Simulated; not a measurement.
# Cs4H8S2Te2, LDA: a self-consistent calculation at fixed positions

Program: an electronic-structure code (development build), plane waves with its own PAW datasets. The cell is a known structure type with other elements put in, then strained and with its atoms displaced. It was generated, and needn't be a real material.

## Input

Lengths are in Å, energies in eV and positions fractional. Keys for the starting density, mixing and convergence are left out.

```yaml
crystal:
  lattice:
    - [6.467991, -0.132851, -0.130793]
    - [3.379253, -7.219452, -0.054564]
    - [0.14009, 0.010612, -6.884021]
  atoms:
    - { symbol: Cs, position: [0.559404, 0.860085, 0.745527] }
    - { symbol: Cs, position: [0.426762, 0.138159, 0.245727] }
    - { symbol: H, position: [0.107791, 0.214339, 0.941712] }
    - { symbol: H, position: [0.899795, 0.780714, 0.446091] }
    - { symbol: H, position: [0.340116, 0.773183, 0.035835] }
    - { symbol: H, position: [0.662719, 0.208298, 0.556436] }
    - { symbol: H, position: [0.868766, 0.795819, 0.047685] }
    - { symbol: H, position: [0.111855, 0.215807, 0.533358] }
    - { symbol: H, position: [0.674576, 0.211086, 0.944793] }
    - { symbol: H, position: [0.315346, 0.784635, 0.435896] }
    - { symbol: Cs, position: [0.255139, 0.512641, 0.75511] }
    - { symbol: Cs, position: [0.762201, 0.483362, 0.251568] }
    - { symbol: S, position: [0.782575, 0.45382, 0.744465] }
    - { symbol: S, position: [0.235376, 0.554205, 0.232239] }
    - { symbol: Te, position: [0.91943, 0.204576, 0.748403] }
    - { symbol: Te, position: [0.11802, 0.784264, 0.235865] }
kpoints:
  mp_grid: { grid: [3, 3, 3], shift: [0.5, 0.5, 0.0] }
magnetization:
  spin_polarized: false
scf:
  occupations: { method: gaussian, width: 0.0254 }
  lower_state_search: "off"
hamiltonian:
  pseudopotentials: { kind: paw }
  xc: lda
basis:
  ecutwfc: 420
```

## Result

- Free energy: -37522.4678 eV per cell, -2345.1542 eV per atom (its zero depends on the PAW datasets)
- Energy extrapolated to zero smearing: -37522.4678 eV per cell
- Valence electrons: 88
- k-points at the start of the run: 14
- Spin: not polarised

Electrons near each atom are the smooth valence density's integral over a sphere (radii in Å: Cs 1.40, H 0.66, S 1.32, Te 1.40). The spheres may overlap, only waves up to 11 Å⁻¹ are summed, and the values aren't ionic charges.

| Atom | Electrons |
|---|---|
| Cs 1 | 6.71 |
| Cs 2 | 6.71 |
| H 3 | 0.64 |
| H 4 | 0.61 |
| H 5 | 0.64 |
| H 6 | 0.58 |
| H 7 | 0.60 |
| H 8 | 0.63 |
| H 9 | 0.60 |
| H 10 | 0.63 |
| Cs 11 | 6.70 |
| Cs 12 | 6.70 |
| S 13 | 6.51 |
| S 14 | 7.31 |
| Te 15 | 14.97 |
| Te 16 | 15.34 |

Long-wave Fourier components of the smooth valence density, as its integral over the cell times exp(-iG·r), in electrons:

| h k l | d, Å | Re | Im |
|---|---|---|---|
| 0 1 0 | 7.149 | -6.29 | 0.42 |
| 0 0 1 | 6.880 | 1.66 | 0.10 |
| 1 1 0 | 5.979 | 12.7 | -2.24 |
| 1 0 0 | 5.798 | 12.7 | -3.02 |
| 0 1 -1 | 4.968 | -19.9 | 0.64 |
| 0 1 1 | 4.946 | 19.4 | 2.08 |
| 1 1 1 | 4.595 | 19.2 | 0.33 |
| 1 0 1 | 4.520 | -16.0 | -0.22 |
| 1 1 -1 | 4.435 | -17.1 | 2.70 |
| 1 0 -1 | 4.353 | 16.7 | -2.75 |
| 1 2 0 | 3.912 | -17.3 | 0.97 |
| 1 -1 0 | 3.762 | -15.0 | 1.40 |
| 0 2 0 | 3.574 | -12.1 | -1.54 |
| 0 0 2 | 3.440 | -37.1 | -2.67 |

This state isn't known to be the ground state.
